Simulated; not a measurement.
# ZnAl2Se4, a composed functional: a self-consistent calculation at fixed positions

Program: an electronic-structure code (development build), plane waves with its own PAW datasets. The cell is strained, with displaced atoms. It was generated, and needn't be a real material.

## Input

Lengths are in Å, energies in eV and positions fractional. Keys for the starting density, mixing and convergence are left out.

```yaml
crystal:
  lattice:
    - [-0.000813, 5.567797, 0.002131]
    - [5.571596, -0.000813, -0.002012]
    - [2.787384, 2.781381, -5.52402]
  atoms:
    - { symbol: Zn, position: [0.005306, 0.981433, 0.010123] }
    - { symbol: Al, position: [0.754173, 0.249213, 0.491913] }
    - { symbol: Se, position: [0.392579, 0.395433, 0.742969] }
    - { symbol: Se, position: [0.59595, 0.105835, 0.281998] }
    - { symbol: Se, position: [0.870354, 0.870188, 0.747123] }
    - { symbol: Se, position: [0.148096, 0.613186, 0.272988] }
    - { symbol: Al, position: [0.496703, 0.503331, 0.002051] }
kpoints:
  mp_grid: { grid: [2, 2, 2], shift: [0, 0, 0] }
magnetization:
  spin_polarized: false
scf:
  occupations: { method: methfessel_paxton, width: 0.0698 }
hamiltonian:
  pseudopotentials: { kind: paw }
  xc: { exchange: pbesol, correlation: pbesol, exx: { coeff: 0.405 } }
basis:
  ecutwfc: 420
```

## Result

The hybrid ran on the mesh above. Its free energy and density were then corrected to a 4×4×3 mesh, by adding the change that a PBEsol run showed between the two meshes.

- Free energy: -26157.6569 eV per cell, -3736.8081 eV per atom (its zero depends on the PAW datasets)
- Valence electrons: 82
- k-points at the start of the run: 8
- Spin: not polarised

Electrons near each atom are the smooth valence density's integral over a sphere (radii in Å: Zn 1.40, Al 1.40, Se 1.40). The spheres may overlap, only waves up to 11 Å⁻¹ are summed, and the values aren't ionic charges.

| Atom | Electrons |
|---|---|
| Zn 1 | 11.14 |
| Al 2 | 2.20 |
| Se 3 | 15.17 |
| Se 4 | 15.15 |
| Se 5 | 15.19 |
| Se 6 | 15.17 |
| Al 7 | 2.27 |

Long-wave Fourier components of the smooth valence density, as its integral over the cell times exp(-iG·r), in electrons:

| h k l | d, Å | Re | Im |
|---|---|---|---|
| 0 0 1 | 5.524 | 4.76 | -0.32 |
| 0 1 1 | 4.976 | 7.21 | 0.89 |
| 1 0 0 | 4.974 | 4.33 | -0.71 |
| 0 1 0 | 4.973 | 7.60 | 1.84 |
| 1 0 1 | 4.971 | 5.41 | -0.57 |
| 1 -1 0 | 3.939 | 9.60 | 0.84 |
| 1 1 1 | 3.938 | 9.31 | 0.19 |
| 1 -1 -1 | 3.209 | 11.4 | -45.9 |
| 1 1 0 | 3.207 | 9.27 | 45.5 |
| 1 1 2 | 3.207 | 4.07 | -45.0 |
| 1 -1 1 | 3.205 | 14.4 | 42.9 |
| 0 1 2 | 3.073 | 9.69 | -0.82 |
| 1 0 -1 | 3.073 | 12.9 | -1.26 |
| 0 1 -1 | 3.071 | 8.54 | 3.77 |

This state isn't known to be the ground state.
